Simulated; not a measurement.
# HgH3, PBE: a self-consistent calculation at fixed positions

Program: an electronic-structure code (development build), plane waves with its own PAW datasets. The system is an isolated atom, molecule or cluster in a periodic box.

## Input

Lengths are in Å, energies in eV and positions fractional. Keys for the starting density, mixing and convergence are left out.

```yaml
crystal:
  lattice:
    - [11.482008, 0.0, 0.0]
    - [0.0, 13.347118, 0.0]
    - [0.0, 0.0, 13.084104]
  atoms:
    - { symbol: Hg, position: [0.510850043, 0.499904111, 0.517900111] }
    - { symbol: H, position: [0.537375856, 0.396868684, 0.55959904] }
    - { symbol: H, position: [0.461335088, 0.521853372, 0.404846465] }
    - { symbol: H, position: [0.538664912, 0.603131316, 0.595153535] }
kpoints:
  mp_grid: { grid: [1, 1, 1], shift: [0.0, 0.0, 0.0] }
magnetization:
  spin_polarized: false
scf:
  occupations: { method: gaussian, width: 0.0166 }
  lower_state_search: "off"
hamiltonian:
  pseudopotentials: { kind: paw }
  xc: pbe
total_charge: -1
basis:
  ecutwfc: 420
```

## Result

- Free energy: -13860.6851 eV per cell, -3465.1713 eV per atom (its zero depends on the PAW datasets)
- Energy extrapolated to zero smearing: -13860.6851 eV per cell
- Valence electrons: 24
- k-points at the start of the run: 1
- Spin: not polarised

Electrons near each atom are the smooth valence density's integral over a sphere (radii in Å: Hg 1.40, H 0.66). The spheres may overlap, only waves up to 11 Å⁻¹ are summed, and the values aren't ionic charges.

| Atom | Electrons |
|---|---|
| Hg 1 | 19.01 |
| H 2 | 0.78 |
| H 3 | 0.71 |
| H 4 | 0.65 |

Long-wave Fourier components of the smooth valence density, as its integral over the cell times exp(-iG·r), in electrons:

| h k l | d, Å | Re | Im |
|---|---|---|---|
| 0 1 0 | 13.347 | -22.7 | 0.19 |
| 0 0 1 | 13.084 | -22.5 | 2.65 |
| 1 0 0 | 11.482 | -22.9 | 1.61 |
| 0 1 1 | 9.344 | 21.3 | -2.40 |
| 0 1 -1 | 9.344 | 21.5 | 2.27 |
| 1 1 0 | 8.704 | 21.7 | -1.61 |
| 1 -1 0 | 8.704 | 21.7 | -1.27 |
| 1 0 1 | 8.630 | 20.9 | -4.05 |
| 1 0 -1 | 8.630 | 22.2 | 1.01 |
| 1 1 1 | 7.247 | -20.0 | 3.61 |
| 1 1 -1 | 7.247 | -21.2 | -0.74 |
| 1 -1 1 | 7.247 | -20.0 | 3.62 |
| 1 -1 -1 | 7.247 | -21.0 | -0.98 |
| 0 2 0 | 6.674 | 19.5 | -0.31 |

This state isn't known to be the ground state.
